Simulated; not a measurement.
# Ge8Sm4Li4, PBE: a self-consistent calculation at fixed positions

Program: an electronic-structure code (development build), plane waves with its own PAW datasets. The cell is strained, with displaced atoms. It was generated, and needn't be a real material.

## Input

Lengths are in Å, energies in eV and positions fractional. Keys for the starting density, mixing and convergence are left out.

```yaml
crystal:
  lattice:
    - [7.759332, -0.048588, 0.045598]
    - [-0.024416, 3.904541, 0.006124]
    - [0.06181, 0.016519, 10.438606]
  atoms:
    - { symbol: Ge, position: [0.212673, 0.270696, 0.084188] }
    - { symbol: Ge, position: [0.246324, 0.745797, 0.578226] }
    - { symbol: Ge, position: [0.735221, 0.229458, 0.44389] }
    - { symbol: Ge, position: [0.770851, 0.793133, 0.94183] }
    - { symbol: Ge, position: [0.173454, 0.251739, 0.660989] }
    - { symbol: Ge, position: [0.366708, 0.782458, 0.179924] }
    - { symbol: Ge, position: [0.670837, 0.200472, 0.824199] }
    - { symbol: Ge, position: [0.8787, 0.726845, 0.319281] }
    - { symbol: Sm, position: [0.165383, 0.300181, 0.387052] }
    - { symbol: Sm, position: [0.33874, 0.757064, 0.88677] }
    - { symbol: Sm, position: [0.693718, 0.233056, 0.14005] }
    - { symbol: Sm, position: [0.861271, 0.809862, 0.643756] }
    - { symbol: Li, position: [0.521741, 0.256826, 0.597949] }
    - { symbol: Li, position: [0.013774, 0.770103, 0.086892] }
    - { symbol: Li, position: [0.96408, 0.299028, 0.887995] }
    - { symbol: Li, position: [0.53426, 0.766031, 0.393731] }
kpoints:
  mp_grid: { grid: [3, 5, 2], shift: [0.0, 0.0, 0.5] }
magnetization:
  spin_polarized: false
scf:
  occupations: { method: fermi_dirac }
  lower_state_search: "off"
hamiltonian:
  pseudopotentials: { kind: paw }
  xc: pbe
basis:
  ecutwfc: 420
```

## Result

- Free energy: -68145.6569 eV per cell, -4259.1036 eV per atom (its zero depends on the PAW datasets)
- Energy extrapolated to zero smearing: -68144.0662 eV per cell
- Valence electrons: 188
- k-points at the start of the run: 15
- Spin: not polarised

Electrons near each atom are the smooth valence density's integral over a sphere (radii in Å: Ge 1.40, Sm 1.40, Li 1.40). The spheres may overlap, only waves up to 11 Å⁻¹ are summed, and the values aren't ionic charges.

| Atom | Electrons |
|---|---|
| Ge 1 | 13.11 |
| Ge 2 | 13.46 |
| Ge 3 | 13.11 |
| Ge 4 | 13.36 |
| Ge 5 | 13.44 |
| Ge 6 | 13.03 |
| Ge 7 | 13.26 |
| Ge 8 | 13.02 |
| Sm 9 | 13.78 |
| Sm 10 | 13.68 |
| Sm 11 | 13.77 |
| Sm 12 | 13.76 |
| Li 13 | 2.88 |
| Li 14 | 3.07 |
| Li 15 | 3.04 |
| Li 16 | 2.90 |

Long-wave Fourier components of the smooth valence density, as its integral over the cell times exp(-iG·r), in electrons:

| h k l | d, Å | Re | Im |
|---|---|---|---|
| 0 0 1 | 10.438 | -1.05 | -0.76 |
| 1 0 0 | 7.758 | 8.35 | 0.68 |
| 1 0 1 | 6.262 | -19.4 | 5.32 |
| 1 0 -1 | 6.192 | -18.9 | 4.78 |
| 0 0 2 | 5.219 | 4.30 | -5.33 |
| 1 0 2 | 4.354 | -25.1 | -5.32 |
| 1 0 -2 | 4.307 | 27.9 | -0.17 |
| 0 1 0 | 3.904 | 8.62 | -0.18 |
| 2 0 0 | 3.879 | -67.1 | 1.90 |
| 0 1 1 | 3.661 | 0.69 | 12.4 |
| 0 1 -1 | 3.653 | 7.96 | -2.00 |
| 2 0 1 | 3.650 | 2.76 | 1.16 |
| 2 0 -1 | 3.622 | -7.06 | 11.3 |
| 1 -1 0 | 3.505 | -8.15 | 12.0 |

This state isn't known to be the ground state.
